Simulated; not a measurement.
# CaC, PBEsol: a self-consistent calculation at fixed positions

Program: an electronic-structure code (development build), plane waves with its own PAW datasets. The cell is a known structure type with other elements put in, then strained and with its atoms displaced. It was generated, and needn't be a real material.

## Input

Lengths are in Å, energies in eV and positions fractional. Keys for the starting density, mixing and convergence are left out.

```yaml
crystal:
  lattice:
    - [0.081057, 2.597235, 2.542768]
    - [2.593085, -0.029706, 2.653531]
    - [2.613499, 2.728412, -0.05012]
  atoms:
    - { symbol: Ca, position: [0.987443, 0.958723, 0.042173] }
    - { symbol: C, position: [0.488582, 0.482563, 0.485475] }
kpoints:
  mp_grid: { grid: [6, 6, 6], shift: [0.5, 0.5, 0.0] }
magnetization:
  spin_polarized: false
scf:
  occupations: { method: gaussian, width: 0.0361 }
  lower_state_search: "off"
hamiltonian:
  pseudopotentials: { kind: paw }
  xc: pbesol
basis:
  ecutwfc: 420
```

## Result

- Free energy: -2037.8230 eV per cell, -1018.9115 eV per atom (its zero depends on the PAW datasets)
- Energy extrapolated to zero smearing: -2037.8214 eV per cell
- Valence electrons: 14
- k-points at the start of the run: 108
- Spin: not polarised

Electrons near each atom are the smooth valence density's integral over a sphere (radii in Å: Ca 1.40, C 1.06). The spheres may overlap, only waves up to 11 Å⁻¹ are summed, and the values aren't ionic charges.

| Atom | Electrons |
|---|---|
| Ca 1 | 8.59 |
| C 2 | 3.31 |

Long-wave Fourier components of the smooth valence density, as its integral over the cell times exp(-iG·r), in electrons:

| h k l | d, Å | Re | Im |
|---|---|---|---|
| 0 0 1 | 3.099 | 3.22 | -1.74 |
| 0 1 0 | 3.068 | 3.21 | 1.22 |
| 1 1 1 | 3.026 | 3.42 | -0.22 |
| 1 0 0 | 2.902 | 3.24 | 0.27 |
| 1 0 1 | 2.672 | 6.94 | -0.60 |
| 1 1 0 | 2.619 | 6.58 | 1.99 |
| 0 1 1 | 2.561 | 6.65 | 0.36 |
| 0 1 -1 | 1.931 | 3.86 | 1.70 |
| 1 1 2 | 1.887 | 4.02 | -0.29 |
| 1 2 1 | 1.854 | 3.77 | 1.35 |
| 2 1 1 | 1.816 | 3.85 | 0.76 |
| 1 -1 0 | 1.813 | 3.83 | -0.58 |
| 1 0 -1 | 1.808 | 3.68 | 0.99 |
| 1 0 2 | 1.645 | 1.76 | -1.25 |

This state isn't known to be the ground state.
